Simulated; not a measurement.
# CF2H2, PBE: a self-consistent calculation at fixed positions

Program: an electronic-structure code (development build), plane waves with its own PAW datasets. The system is an isolated atom, molecule or cluster in a periodic box.

## Input

Lengths are in Å, energies in eV and positions fractional. Keys for the starting density, mixing and convergence are left out.

```yaml
crystal:
  lattice:
    - [13.827068, 0.0, 0.0]
    - [0.0, 13.037701, 0.0]
    - [0.0, 0.0, 13.339993]
  atoms:
    - { symbol: C, position: [0.50067098, 0.495403211, 0.493163362] }
    - { symbol: F, position: [0.420464464, 0.553391651, 0.484929154] }
    - { symbol: F, position: [0.579535536, 0.554078546, 0.484436408] }
    - { symbol: H, position: [0.505306025, 0.445921454, 0.435816609] }
    - { symbol: H, position: [0.508543138, 0.456361877, 0.564183391] }
kpoints:
  mp_grid: { grid: [1, 1, 1], shift: [0.0, 0.0, 0.0] }
magnetization:
  spin_polarized: false
scf:
  occupations: { method: fixed }
  lower_state_search: "off"
hamiltonian:
  pseudopotentials: { kind: paw }
  xc: pbe
basis:
  ecutwfc: 420
```

## Result

- Free energy: -1898.4422 eV per cell, -379.6884 eV per atom (its zero depends on the PAW datasets)
- Valence electrons: 20
- k-points at the start of the run: 1
- Spin: not polarised

Electrons near each atom are the smooth valence density's integral over a sphere (radii in Å: C 1.06, F 0.96, H 0.66). The spheres may overlap, only waves up to 11 Å⁻¹ are summed, and the values aren't ionic charges.

| Atom | Electrons |
|---|---|
| C 1 | 5.46 |
| F 2 | 6.85 |
| F 3 | 6.87 |
| H 4 | 1.02 |
| H 5 | 0.91 |

Long-wave Fourier components of the smooth valence density, as its integral over the cell times exp(-iG·r), in electrons:

| h k l | d, Å | Re | Im |
|---|---|---|---|
| 1 0 0 | 13.827 | -17.9 | 0.10 |
| 0 0 1 | 13.340 | -19.4 | -1.51 |
| 0 1 0 | 13.038 | -18.7 | 4.02 |
| 1 0 1 | 9.600 | 17.4 | 1.24 |
| 1 0 -1 | 9.600 | 17.4 | -1.41 |
| 1 1 0 | 9.486 | 16.8 | -3.49 |
| 1 -1 0 | 9.486 | 16.8 | 3.32 |
| 0 1 1 | 9.324 | 18.6 | -2.58 |
| 0 1 -1 | 9.324 | 17.8 | -5.39 |
| 1 1 1 | 7.731 | -16.7 | 2.23 |
| 1 1 -1 | 7.731 | -15.9 | 4.68 |
| 1 -1 1 | 7.731 | -15.9 | -4.53 |
| 1 -1 -1 | 7.731 | -16.6 | -2.06 |
| 2 0 0 | 6.913 | 12.4 | -0.18 |

This state isn't known to be the ground state.
